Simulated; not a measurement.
# Ba2O6HgOs, a composed functional: a self-consistent calculation at fixed positions

Program: an electronic-structure code (development build), plane waves with its own PAW datasets. The cell is a known structure type with other elements put in, at an estimated volume. It was generated, and needn't be a real material.

## Input

Lengths are in Å, energies in eV and positions fractional. Keys for the starting density, mixing and convergence are left out.

```yaml
crystal:
  lattice:
    - [0.0, 4.14904505, 4.14904505]
    - [4.14904505, 0.0, 4.14904505]
    - [4.14904505, 4.14904505, 0.0]
  atoms:
    - { symbol: Ba, position: [0.25, 0.25, 0.25] }
    - { symbol: Ba, position: [0.75, 0.75, 0.75] }
    - { symbol: O, position: [0.7744, 0.2256, 0.2256] }
    - { symbol: O, position: [0.2256, 0.7744, 0.2256] }
    - { symbol: O, position: [0.2256, 0.7744, 0.7744] }
    - { symbol: O, position: [0.7744, 0.2256, 0.7744] }
    - { symbol: O, position: [0.2256, 0.2256, 0.7744] }
    - { symbol: O, position: [0.7744, 0.7744, 0.2256] }
    - { symbol: Hg, position: [0.5, 0.5, 0.5] }
    - { symbol: Os, position: [0.0, 0.0, 0.0] }
kpoints:
  mp_grid: { grid: [4, 4, 4], shift: [0.0, 0.0, 0.0] }
magnetization:
  spin_polarized: false
scf:
  occupations: { method: fermi_dirac, width: 0.0853 }
  lower_state_search: "off"
hamiltonian:
  pseudopotentials: { kind: paw }
  xc:
    exchange: { pbe: { weight: 1.0, kappa: 0.726, mu: 0.227 } }
    correlation: pbe
basis:
  ecutwfc: 420
```

## Result

- Free energy: -40531.4606 eV per cell, -4053.1461 eV per atom (its zero depends on the PAW datasets)
- Energy extrapolated to zero smearing: -40531.3634 eV per cell
- Valence electrons: 92
- k-points at the start of the run: 8
- Spin: not polarised

Electrons near each atom are the smooth valence density's integral over a sphere (radii in Å: Ba 1.40, O 0.95, Hg 1.40, Os 1.40). The spheres may overlap, only waves up to 11 Å⁻¹ are summed, and the values aren't ionic charges.

| Atom | Electrons |
|---|---|
| Ba 1 | 7.36 |
| Ba 2 | 7.36 |
| O 3 | 5.73 |
| O 4 | 5.73 |
| O 5 | 5.73 |
| O 6 | 5.73 |
| O 7 | 5.73 |
| O 8 | 5.73 |
| Hg 9 | 18.62 |
| Os 10 | 16.35 |

Long-wave Fourier components of the smooth valence density, as its integral over the cell times exp(-iG·r), in electrons:

| h k l | d, Å | Re | Im |
|---|---|---|---|
| 0 0 1 | 4.791 | 0.96 | 0.00 |
| 0 1 0 | 4.791 | 0.96 | 0.00 |
| 1 0 0 | 4.791 | 0.96 | 0.00 |
| 1 1 1 | 4.791 | 0.96 | 0.00 |
| 0 1 1 | 4.149 | 26.7 | 0.00 |
| 1 0 1 | 4.149 | 26.7 | 0.00 |
| 1 1 0 | 4.149 | 26.7 | 0.00 |
| 1 2 1 | 2.934 | 19.4 | 0.00 |
| 2 1 1 | 2.934 | 19.4 | 0.00 |
| 0 1 -1 | 2.934 | 19.4 | 0.00 |
| 1 0 -1 | 2.934 | 19.4 | 0.00 |
| 1 1 2 | 2.934 | 19.4 | 0.00 |
| 1 -1 0 | 2.934 | 19.4 | 0.00 |
| 0 1 2 | 2.502 | -4.46 | 0.00 |

This state isn't known to be the ground state.
